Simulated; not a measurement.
# CsHgN3O5, a composed functional: a self-consistent calculation at fixed positions

Program: an electronic-structure code (development build), plane waves with its own PAW datasets. The cell is a crystal's, with a point defect. It was generated, and needn't be a real material.

## Input

Lengths are in Å, energies in eV and positions fractional. Keys for the starting density, mixing and convergence are left out.

```yaml
crystal:
  lattice:
    - [5.449098, -0.004919, -0.032855]
    - [-0.004919, 5.418492, 0.03207]
    - [-0.032855, 0.03207, 5.381383]
  atoms:
    - { symbol: Cs, position: [0.998886, 0.001212, 0.004315] }
    - { symbol: Hg, position: [0.48825, 0.487701, 0.492742] }
    - { symbol: "N", position: [0.996876, 0.492666, 0.501756] }
    - { symbol: "N", position: [0.498511, 0.003067, 0.474786] }
    - { symbol: "N", position: [0.499464, 0.498197, 0.998688] }
    - { symbol: O, position: [0.993985, 0.238525, 0.496562] }
    - { symbol: O, position: [0.482179, 0.000561, 0.243342] }
    - { symbol: O, position: [0.500198, 0.994634, 0.764343] }
    - { symbol: O, position: [0.244654, 0.505313, 0.000977] }
    - { symbol: O, position: [0.769704, 0.503857, 0.010548] }
kpoints:
  mp_grid: { grid: [4, 4, 4], shift: [0.0, 0.0, 0.0] }
magnetization:
  spin_polarized: false
scf:
  occupations: { method: cold, width: 0.1185 }
  lower_state_search: "off"
hamiltonian:
  pseudopotentials: { kind: paw }
  xc: { exchange: { slater: 0.41, rpw86: 0.59 }, correlation: lyp }
total_charge: -1
basis:
  ecutwfc: 420
```

## Result

- Free energy: -23225.3726 eV per cell, -2322.5373 eV per atom (its zero depends on the PAW datasets)
- Energy extrapolated to zero smearing: -23225.3746 eV per cell
- Valence electrons: 75
- k-points at the start of the run: 36
- Spin: not polarised

Electrons near each atom are the smooth valence density's integral over a sphere (radii in Å: Cs 1.40, Hg 1.40, N 1.02, O 0.95). The spheres may overlap, only waves up to 11 Å⁻¹ are summed, and the values aren't ionic charges.

| Atom | Electrons |
|---|---|
| Cs 1 | 6.73 |
| Hg 2 | 18.52 |
| N 3 | 4.75 |
| N 4 | 5.32 |
| N 5 | 5.01 |
| O 6 | 5.67 |
| O 7 | 5.86 |
| O 8 | 5.43 |
| O 9 | 5.60 |
| O 10 | 5.49 |

Long-wave Fourier components of the smooth valence density, as its integral over the cell times exp(-iG·r), in electrons:

| h k l | d, Å | Re | Im |
|---|---|---|---|
| 1 0 0 | 5.449 | -19.6 | -1.56 |
| 0 1 0 | 5.418 | -14.9 | -6.64 |
| 0 0 1 | 5.381 | -8.97 | -1.92 |
| 1 0 -1 | 3.852 | 10.9 | -0.07 |
| 1 -1 0 | 3.845 | 4.96 | 4.47 |
| 0 1 1 | 3.841 | 5.79 | 6.83 |
| 1 1 0 | 3.839 | 5.25 | -3.41 |
| 1 0 1 | 3.806 | 10.1 | 1.63 |
| 0 1 -1 | 3.796 | 6.39 | 6.14 |
| 1 -1 -1 | 3.154 | -0.64 | -4.19 |
| 1 1 -1 | 3.125 | -1.03 | 2.86 |
| 1 1 1 | 3.125 | -2.23 | 2.44 |
| 1 -1 1 | 3.104 | -2.40 | -4.60 |
| 2 0 0 | 2.724 | 26.3 | 3.77 |

This state isn't known to be the ground state.
